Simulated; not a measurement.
# AsBO4, PBEsol: a self-consistent calculation at fixed positions

Program: an electronic-structure code (development build), plane waves with its own PAW datasets. The cell is a known structure type with other elements put in, then strained and with its atoms displaced. It was generated, and needn't be a real material.

## Input

Lengths are in Å, energies in eV and positions fractional. Keys for the starting density, mixing and convergence are left out.

```yaml
crystal:
  lattice:
    - [-0.082969, 4.313828, -0.050686]
    - [4.455815, -0.082969, -0.200619]
    - [2.340175, 2.154275, -3.816478]
  atoms:
    - { symbol: As, position: [0.005792, 0.000758, 0.994849] }
    - { symbol: B, position: [0.751833, 0.252798, 0.50694] }
    - { symbol: O, position: [0.394343, 0.261714, 0.737191] }
    - { symbol: O, position: [0.726297, 0.134141, 0.25773] }
    - { symbol: O, position: [0.866398, 0.983099, 0.749409] }
    - { symbol: O, position: [0.002053, 0.612834, 0.261618] }
kpoints:
  mp_grid: { grid: [5, 5, 5], shift: [0.0, 0.0, 0.5] }
magnetization:
  spin_polarized: false
scf:
  occupations: { method: fermi_dirac }
  lower_state_search: "off"
hamiltonian:
  pseudopotentials: { kind: paw }
  xc: pbesol
basis:
  ecutwfc: 420
```

## Result

- Free energy: -7207.6543 eV per cell, -1201.2757 eV per atom (its zero depends on the PAW datasets)
- Energy extrapolated to zero smearing: -7207.6543 eV per cell
- Valence electrons: 42
- k-points at the start of the run: 63
- Spin: not polarised

Electrons near each atom are the smooth valence density's integral over a sphere (radii in Å: As 1.40, B 1.15, O 0.95). The spheres may overlap, only waves up to 11 Å⁻¹ are summed, and the values aren't ionic charges.

| Atom | Electrons |
|---|---|
| As 1 | 18.26 |
| B 2 | 4.61 |
| O 3 | 6.13 |
| O 4 | 5.80 |
| O 5 | 5.98 |
| O 6 | 6.11 |

Long-wave Fourier components of the smooth valence density, as its integral over the cell times exp(-iG·r), in electrons:

| h k l | d, Å | Re | Im |
|---|---|---|---|
| 0 1 1 | 3.958 | 15.5 | 7.38 |
| 1 0 1 | 3.760 | 15.1 | -6.35 |
| 1 0 0 | 3.680 | 14.5 | 6.55 |
| 0 0 1 | 3.679 | 8.42 | 0.40 |
| 0 1 0 | 3.664 | 14.9 | -6.38 |
| 1 -1 0 | 3.156 | 8.02 | -1.11 |
| 1 1 1 | 3.034 | 8.09 | -0.05 |
| 1 -1 -1 | 2.449 | 9.48 | -11.9 |
| 1 1 2 | 2.435 | 9.39 | -11.5 |
| 1 -1 1 | 2.345 | 8.94 | 11.5 |
| 1 1 0 | 2.257 | 8.24 | 10.5 |
| 0 1 2 | 2.231 | 4.27 | 3.24 |
| 0 2 1 | 2.220 | 0.73 | 0.31 |
| 2 0 1 | 2.155 | 0.51 | -0.34 |

This state isn't known to be the ground state.
